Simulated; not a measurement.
# H2Si2Ga2Ca2, PBE: a self-consistent calculation at fixed positions

Program: an electronic-structure code (development build), plane waves with its own PAW datasets. The cell is strained, with displaced atoms. It was generated, and needn't be a real material.

## Input

Lengths are in Å, energies in eV and positions fractional. Keys for the starting density, mixing and convergence are left out.

```yaml
crystal:
  lattice:
    - [6.165617, 3.380513, -0.242286]
    - [-2.114197, 3.482689, -0.029231]
    - [-0.124018, -0.110896, 4.975301]
  atoms:
    - { symbol: H, position: [0.323691, 0.989697, 0.943391] }
    - { symbol: H, position: [0.843408, 0.550997, 0.920781] }
    - { symbol: Si, position: [0.133272, 0.473825, 0.393111] }
    - { symbol: Si, position: [0.652334, 0.003725, 0.474138] }
    - { symbol: Ga, position: [0.302654, 0.994491, 0.541769] }
    - { symbol: Ga, position: [0.834882, 0.505396, 0.571867] }
    - { symbol: Ca, position: [0.020012, 0.017845, 0.993641] }
    - { symbol: Ca, position: [0.518442, 0.464343, 0.98221] }
kpoints:
  mp_grid: { grid: [3, 5, 4], shift: [0.0, 0.5, 0.0] }
magnetization:
  spin_polarized: false
scf:
  occupations: { method: gaussian, width: 0.2884 }
  lower_state_search: "off"
hamiltonian:
  pseudopotentials: { kind: paw }
  xc: pbe
basis:
  ecutwfc: 420
```

## Result

- Free energy: -12505.4637 eV per cell, -1563.1830 eV per atom (its zero depends on the PAW datasets)
- Energy extrapolated to zero smearing: -12505.4591 eV per cell
- Valence electrons: 56
- k-points at the start of the run: 31
- Spin: not polarised

Electrons near each atom are the smooth valence density's integral over a sphere (radii in Å: H 0.66, Si 1.40, Ga 1.40, Ca 1.40). The spheres may overlap, only waves up to 11 Å⁻¹ are summed, and the values aren't ionic charges.

| Atom | Electrons |
|---|---|
| H 1 | 0.65 |
| H 2 | 0.68 |
| Si 3 | 3.43 |
| Si 4 | 3.32 |
| Ga 5 | 12.17 |
| Ga 6 | 12.38 |
| Ca 7 | 8.53 |
| Ca 8 | 8.38 |

Long-wave Fourier components of the smooth valence density, as its integral over the cell times exp(-iG·r), in electrons:

| h k l | d, Å | Re | Im |
|---|---|---|---|
| 1 0 0 | 7.013 | 2.60 | -0.90 |
| 0 0 1 | 4.966 | -8.45 | 7.59 |
| 1 0 -1 | 4.189 | 0.92 | 0.46 |
| 0 1 0 | 4.070 | 0.25 | -1.70 |
| 1 0 1 | 3.930 | -3.40 | 1.17 |
| 1 -1 0 | 3.591 | 1.48 | -18.9 |
| 2 0 0 | 3.506 | -1.82 | 9.76 |
| 1 1 0 | 3.454 | 1.02 | -17.3 |
| 0 1 -1 | 3.173 | -0.28 | -0.53 |
| 0 1 1 | 3.123 | -0.91 | -3.64 |
| 2 0 -1 | 2.960 | 27.4 | -9.11 |
| 1 -1 -1 | 2.938 | 11.1 | 12.2 |
| 1 1 -1 | 2.900 | 11.4 | 13.7 |
| 1 -1 1 | 2.882 | 24.8 | 8.94 |

This state isn't known to be the ground state.
